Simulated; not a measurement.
# Ca4C6Li2H2, PBE: a self-consistent calculation at fixed positions

Program: an electronic-structure code (development build), plane waves with its own PAW datasets. The cell is strained, with displaced atoms. It was generated, and needn't be a real material.

## Input

Lengths are in Å, energies in eV and positions fractional. Keys for the starting density, mixing and convergence are left out.

```yaml
crystal:
  lattice:
    - [6.868446, -0.108185, -0.071282]
    - [-0.108185, 6.803718, -0.038033]
    - [-0.039193, -0.020912, 3.852466]
  atoms:
    - { symbol: Ca, position: [0.165529, 0.694252, 0.479401] }
    - { symbol: Ca, position: [0.320148, 0.175331, 0.500252] }
    - { symbol: Ca, position: [0.828811, 0.322056, 0.513357] }
    - { symbol: Ca, position: [0.6801, 0.833865, 0.483279] }
    - { symbol: C, position: [0.657736, 0.140135, 0.986285] }
    - { symbol: C, position: [0.873717, 0.640005, 0.015409] }
    - { symbol: C, position: [0.366712, 0.84331, 0.011565] }
    - { symbol: C, position: [0.139654, 0.362733, 0.99676] }
    - { symbol: C, position: [0.020515, 0.509533, 0.999753] }
    - { symbol: C, position: [0.487519, 0.976017, 0.022343] }
    - { symbol: Li, position: [0.006099, 0.01156, 0.994184] }
    - { symbol: Li, position: [0.485387, 0.478858, 0.032797] }
    - { symbol: H, position: [0.012522, 0.015428, 0.450448] }
    - { symbol: H, position: [0.516788, 0.512243, 0.522334] }
kpoints:
  mp_grid: { grid: [3, 3, 5], shift: [0.0, 0.5, 0.0] }
magnetization:
  spin_polarized: false
scf:
  occupations: { method: gaussian, width: 0.1089 }
  lower_state_search: "off"
hamiltonian:
  pseudopotentials: { kind: paw }
  xc: pbe
basis:
  ecutwfc: 420
```

## Result

- Free energy: -9215.8772 eV per cell, -658.2769 eV per atom (its zero depends on the PAW datasets)
- Energy extrapolated to zero smearing: -9215.8772 eV per cell
- Valence electrons: 72
- k-points at the start of the run: 23
- Spin: not polarised

Electrons near each atom are the smooth valence density's integral over a sphere (radii in Å: Ca 1.40, C 1.06, Li 1.40, H 0.66). The spheres may overlap, only waves up to 11 Å⁻¹ are summed, and the values aren't ionic charges.

| Atom | Electrons |
|---|---|
| Ca 1 | 8.59 |
| Ca 2 | 8.51 |
| Ca 3 | 8.54 |
| Ca 4 | 8.53 |
| C 5 | 3.67 |
| C 6 | 4.03 |
| C 7 | 4.41 |
| C 8 | 4.16 |
| C 9 | 4.69 |
| C 10 | 4.59 |
| Li 11 | 2.82 |
| Li 12 | 2.75 |
| H 13 | 0.67 |
| H 14 | 0.64 |

Long-wave Fourier components of the smooth valence density, as its integral over the cell times exp(-iG·r), in electrons:

| h k l | d, Å | Re | Im |
|---|---|---|---|
| 1 0 0 | 6.865 | 1.58 | -0.65 |
| 0 1 0 | 6.801 | 1.08 | 0.52 |
| 1 -1 0 | 4.910 | -11.7 | 0.47 |
| 1 1 0 | 4.756 | -10.5 | 0.39 |
| 0 0 1 | 3.852 | -6.52 | -2.13 |
| 2 0 0 | 3.432 | -5.93 | -0.32 |
| 0 2 0 | 3.400 | -7.56 | 1.50 |
| 1 0 -1 | 3.389 | 0.44 | -1.32 |
| 0 1 -1 | 3.368 | -3.70 | 0.73 |
| 0 1 1 | 3.335 | 1.06 | -0.01 |
| 1 0 1 | 3.330 | -1.09 | -0.47 |
| 2 -1 0 | 3.104 | -10.7 | -1.39 |
| 1 -2 0 | 3.086 | 7.55 | 2.85 |
| 1 -1 -1 | 3.040 | -2.11 | 1.83 |

This state isn't known to be the ground state.
